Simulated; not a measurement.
# Ge4Be4, a composed functional: a self-consistent calculation at fixed positions

Program: an electronic-structure code (development build), plane waves with its own PAW datasets. The cell is a known structure type with other elements put in, at an estimated volume. It was generated, and needn't be a real material.

## Input

Lengths are in Å, energies in eV and positions fractional. Keys for the starting density, mixing and convergence are left out.

```yaml
crystal:
  lattice:
    - [5.588787, 0.0, 0.0]
    - [0.0, 5.268538, 0.0]
    - [0.0, 0.0, 3.388604]
  atoms:
    - { symbol: Ge, position: [0.583, 0.177, 0.25] }
    - { symbol: Ge, position: [0.417, 0.823, 0.75] }
    - { symbol: Ge, position: [0.083, 0.323, 0.75] }
    - { symbol: Ge, position: [0.917, 0.677, 0.25] }
    - { symbol: Be, position: [0.1922, 0.9956, 0.25] }
    - { symbol: Be, position: [0.8078, 0.0044, 0.75] }
    - { symbol: Be, position: [0.6922, 0.5044, 0.75] }
    - { symbol: Be, position: [0.3078, 0.4956, 0.25] }
kpoints:
  mp_grid: { grid: [3, 4, 5], shift: [0.5, 0.0, 0.0] }
magnetization:
  spin_polarized: false
scf:
  occupations: { method: gaussian, width: 0.01 }
  lower_state_search: "off"
hamiltonian:
  pseudopotentials: { kind: paw }
  xc:
    exchange: { pbe: { weight: 1.0, kappa: 0.514, mu: 0.2173 } }
    correlation: pbe
basis:
  ecutwfc: 420
```

## Result

- Free energy: -17517.0103 eV per cell, -2189.6263 eV per atom (its zero depends on the PAW datasets)
- Energy extrapolated to zero smearing: -17517.0099 eV per cell
- Valence electrons: 64
- k-points at the start of the run: 18
- Spin: not polarised

Electrons near each atom are the smooth valence density's integral over a sphere (radii in Å: Ge 1.40, Be 1.31). The spheres may overlap, only waves up to 11 Å⁻¹ are summed, and the values aren't ionic charges.

| Atom | Electrons |
|---|---|
| Ge 1 | 13.20 |
| Ge 2 | 13.20 |
| Ge 3 | 13.20 |
| Ge 4 | 13.20 |
| Be 5 | 2.16 |
| Be 6 | 2.16 |
| Be 7 | 2.16 |
| Be 8 | 2.16 |

Long-wave Fourier components of the smooth valence density, as its integral over the cell times exp(-iG·r), in electrons:

| h k l | d, Å | Re | Im |
|---|---|---|---|
| 1 1 0 | 3.834 | -15.4 | 0.00 |
| 1 -1 0 | 3.834 | -15.4 | 0.00 |
| 1 0 1 | 2.898 | 16.9 | 0.00 |
| 1 0 -1 | 2.898 | -16.9 | 0.00 |
| 2 0 0 | 2.794 | 17.2 | 0.00 |
| 0 2 0 | 2.634 | -20.2 | 0.00 |
| 1 1 1 | 2.539 | 27.2 | 0.00 |
| 1 1 -1 | 2.539 | -27.2 | 0.00 |
| 1 -1 1 | 2.539 | -27.2 | 0.00 |
| 1 -1 -1 | 2.539 | 27.2 | 0.00 |
| 2 1 0 | 2.469 | -26.4 | 0.00 |
| 2 -1 0 | 2.469 | 26.4 | 0.00 |
| 1 2 0 | 2.383 | 13.5 | 0.00 |
| 1 -2 0 | 2.383 | -13.5 | 0.00 |

This state isn't known to be the ground state.
